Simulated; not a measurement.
# BiZn2, HSE06: a self-consistent calculation at fixed positions

Program: an electronic-structure code (development build), plane waves with its own PAW datasets. The cell is a known structure type with other elements put in, at an estimated volume. It was generated, and needn't be a real material.

## Input

Lengths are in Å, energies in eV and positions fractional. Keys for the starting density, mixing and convergence are left out.

```yaml
crystal:
  lattice:
    - [0.0, 3.325407, 3.325407]
    - [3.325407, 0.0, 3.325407]
    - [3.325407, 3.325407, 0.0]
  atoms:
    - { symbol: Bi, position: [0.0, 0.0, 0.0] }
    - { symbol: Zn, position: [0.25, 0.25, 0.25] }
    - { symbol: Zn, position: [0.75, 0.75, 0.75] }
kpoints:
  mp_grid: { grid: [3, 3, 3], shift: [0, 0, 0] }
magnetization:
  spin_polarized: false
scf:
  occupations: { method: fermi_dirac }
hamiltonian:
  pseudopotentials: { kind: paw }
  xc: hse06
basis:
  ecutwfc: 420
```

## Result

The hybrid ran on the mesh above. Its free energy and density were then corrected to a 5×5×5 mesh, by adding the change that a PBE run showed between the two meshes.

- Free energy: -19037.6011 eV per cell, -6345.8670 eV per atom (its zero depends on the PAW datasets)
- Valence electrons: 39
- k-points at the start of the run: 4
- Spin: not polarised

Electrons near each atom are the smooth valence density's integral over a sphere (radii in Å: Bi 1.40, Zn 1.40). The spheres may overlap, only waves up to 11 Å⁻¹ are summed, and the values aren't ionic charges.

| Atom | Electrons |
|---|---|
| Bi 1 | 12.90 |
| Zn 2 | 11.00 |
| Zn 3 | 11.00 |

Long-wave Fourier components of the smooth valence density, as its integral over the cell times exp(-iG·r), in electrons:

| h k l | d, Å | Re | Im |
|---|---|---|---|
| 0 0 1 | 3.840 | 9.91 | 0.00 |
| 0 1 0 | 3.840 | 9.91 | 0.00 |
| 1 0 0 | 3.840 | 9.91 | 0.00 |
| 1 1 1 | 3.840 | 9.91 | 0.00 |
| 0 1 1 | 3.325 | -9.00 | 0.00 |
| 1 0 1 | 3.325 | -9.00 | 0.00 |
| 1 1 0 | 3.325 | -9.00 | 0.00 |
| 0 1 -1 | 2.351 | 20.2 | 0.00 |
| 1 0 -1 | 2.351 | 20.2 | 0.00 |
| 1 1 2 | 2.351 | 20.2 | 0.00 |
| 1 2 1 | 2.351 | 20.2 | 0.00 |
| 1 -1 0 | 2.351 | 20.2 | 0.00 |
| 2 1 1 | 2.351 | 20.2 | 0.00 |
| 0 1 2 | 2.005 | 4.32 | 0.00 |

This state isn't known to be the ground state.
